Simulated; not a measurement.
# SeK, r2SCAN: a self-consistent calculation at fixed positions

Program: an electronic-structure code (development build), plane waves with its own PAW datasets. The system is an isolated atom, molecule or cluster in a periodic box.

## Input

Lengths are in Å, energies in eV and positions fractional. Keys for the starting density, mixing and convergence are left out.

```yaml
crystal:
  lattice:
    - [10.585384, 0.0, 0.0]
    - [0.0, 11.242958, 0.0]
    - [0.0, 0.0, 11.987699]
  atoms:
    - { symbol: Se, position: [0.892967, 0.669401, 0.85888] }
    - { symbol: K, position: [0.843448, 0.568397, 0.144916] }
kpoints:
  mp_grid: { grid: [1, 1, 1], shift: [0.0, 0.0, 0.0] }
magnetization:
  spin_polarized: false
scf:
  occupations: { method: gaussian, width: 0.0532 }
  lower_state_search: "off"
hamiltonian:
  pseudopotentials: { kind: paw }
  xc: r2scan
basis:
  ecutwfc: 500
```

## Result

- Free energy: -7019.0592 eV per cell, -3509.5296 eV per atom (its zero depends on the PAW datasets)
- Energy extrapolated to zero smearing: -7019.0352 eV per cell
- Valence electrons: 25
- k-points at the start of the run: 1
- Spin: not polarised

Electrons near each atom are the smooth valence density's integral over a sphere (radii in Å: Se 1.40, K 1.40). The spheres may overlap, only waves up to 11 Å⁻¹ are summed, and the values aren't ionic charges.

| Atom | Electrons |
|---|---|
| Se 1 | 14.69 |
| K 2 | 7.77 |

Long-wave Fourier components of the smooth valence density, as its integral over the cell times exp(-iG·r), in electrons:

| h k l | d, Å | Re | Im |
|---|---|---|---|
| 0 0 1 | 11.988 | 15.2 | 6.27 |
| 0 1 0 | 11.243 | -15.0 | 17.4 |
| 1 0 0 | 10.585 | 16.9 | 16.6 |
| 0 1 1 | 8.201 | -17.1 | 10.2 |
| 0 1 -1 | 8.201 | -1.13 | 11.0 |
| 1 0 1 | 7.935 | 7.83 | 16.1 |
| 1 0 -1 | 7.935 | 12.8 | 4.02 |
| 1 1 0 | 7.707 | -20.7 | 1.89 |
| 1 -1 0 | 7.707 | 1.36 | -22.7 |
| 1 1 1 | 6.483 | -20.0 | -4.51 |
| 1 1 -1 | 6.483 | -5.22 | 6.95 |
| 1 -1 1 | 6.483 | 6.50 | -11.0 |
| 1 -1 -1 | 6.483 | -4.80 | -16.6 |
| 0 0 2 | 5.994 | -4.51 | 7.34 |

This state isn't known to be the ground state.
